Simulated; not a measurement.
# Ge8Ho4Pt4, PBE: a self-consistent calculation at fixed positions

Program: an electronic-structure code (development build), plane waves with its own PAW datasets. The cell is strained, with displaced atoms. It was generated, and needn't be a real material.

## Input

Lengths are in Å, energies in eV and positions fractional. Keys for the starting density, mixing and convergence are left out.

```yaml
crystal:
  lattice:
    - [0.019924, 0.072699, 8.973699]
    - [4.164734, 0.020563, 0.00986]
    - [2.111295, 8.106423, -4.413875]
  atoms:
    - { symbol: Ge, position: [0.640614, 0.206852, 0.591989] }
    - { symbol: Ge, position: [0.040793, 0.811669, 0.398432] }
    - { symbol: Ge, position: [0.360106, 0.799024, 0.41197] }
    - { symbol: Ge, position: [0.949933, 0.181692, 0.588343] }
    - { symbol: Ge, position: [0.075846, 0.421906, 0.143586] }
    - { symbol: Ge, position: [0.940433, 0.609552, 0.836273] }
    - { symbol: Ho, position: [0.684229, 0.789449, 0.394629] }
    - { symbol: Ho, position: [0.280604, 0.237643, 0.592398] }
    - { symbol: Ho, position: [0.266346, 0.987889, 0.021359] }
    - { symbol: Ho, position: [0.747845, 0.980652, 0.998498] }
    - { symbol: Pt, position: [0.376946, 0.350232, 0.280425] }
    - { symbol: Pt, position: [0.092668, 0.61185, 0.713202] }
    - { symbol: Pt, position: [0.623955, 0.650122, 0.716325] }
    - { symbol: Pt, position: [0.906136, 0.387127, 0.292044] }
    - { symbol: Ge, position: [0.575998, 0.422736, 0.136639] }
    - { symbol: Ge, position: [0.435636, 0.556551, 0.859658] }
kpoints:
  mp_grid: { grid: [3, 5, 3], shift: [0.5, 0.5, 0.5] }
magnetization:
  spin_polarized: false
scf:
  occupations: { method: fermi_dirac }
  lower_state_search: "off"
hamiltonian:
  pseudopotentials: { kind: paw }
  xc: pbe
basis:
  ecutwfc: 420
```

## Result

- Free energy: -129731.2157 eV per cell, -8108.2010 eV per atom (its zero depends on the PAW datasets)
- Energy extrapolated to zero smearing: -129729.8344 eV per cell
- Valence electrons: 268
- k-points at the start of the run: 23
- Spin: not polarised

Electrons near each atom are the smooth valence density's integral over a sphere (radii in Å: Ge 1.40, Ho 1.40, Pt 1.40). The spheres may overlap, only waves up to 11 Å⁻¹ are summed, and the values aren't ionic charges.

| Atom | Electrons |
|---|---|
| Ge 1 | 13.24 |
| Ge 2 | 13.33 |
| Ge 3 | 13.23 |
| Ge 4 | 13.26 |
| Ge 5 | 13.15 |
| Ge 6 | 13.41 |
| Ho 7 | 19.06 |
| Ho 8 | 19.06 |
| Ho 9 | 18.95 |
| Ho 10 | 18.92 |
| Pt 11 | 17.30 |
| Pt 12 | 17.41 |
| Pt 13 | 17.26 |
| Pt 14 | 17.34 |
| Ge 15 | 13.24 |
| Ge 16 | 13.19 |

Long-wave Fourier components of the smooth valence density, as its integral over the cell times exp(-iG·r), in electrons:

| h k l | d, Å | Re | Im |
|---|---|---|---|
| 0 0 1 | 8.131 | -19.8 | -3.15 |
| 1 0 0 | 7.912 | -1.23 | -0.59 |
| 1 0 -1 | 7.802 | -1.89 | -2.64 |
| 1 0 1 | 4.674 | -4.80 | 2.93 |
| 1 0 -2 | 4.606 | 2.57 | -0.25 |
| 2 0 -1 | 4.486 | -28.2 | 0.74 |
| 0 0 2 | 4.066 | -0.60 | -3.50 |
| 0 1 1 | 4.044 | -14.5 | -0.22 |
| 0 1 0 | 4.025 | -22.9 | 3.25 |
| 2 0 0 | 3.956 | -3.28 | -4.33 |
| 2 0 -2 | 3.901 | -6.36 | -8.13 |
| 1 1 0 | 3.784 | -17.8 | 3.30 |
| 1 -1 -1 | 3.771 | -4.64 | -6.90 |
| 1 1 1 | 3.451 | -2.24 | 4.05 |

This state isn't known to be the ground state.
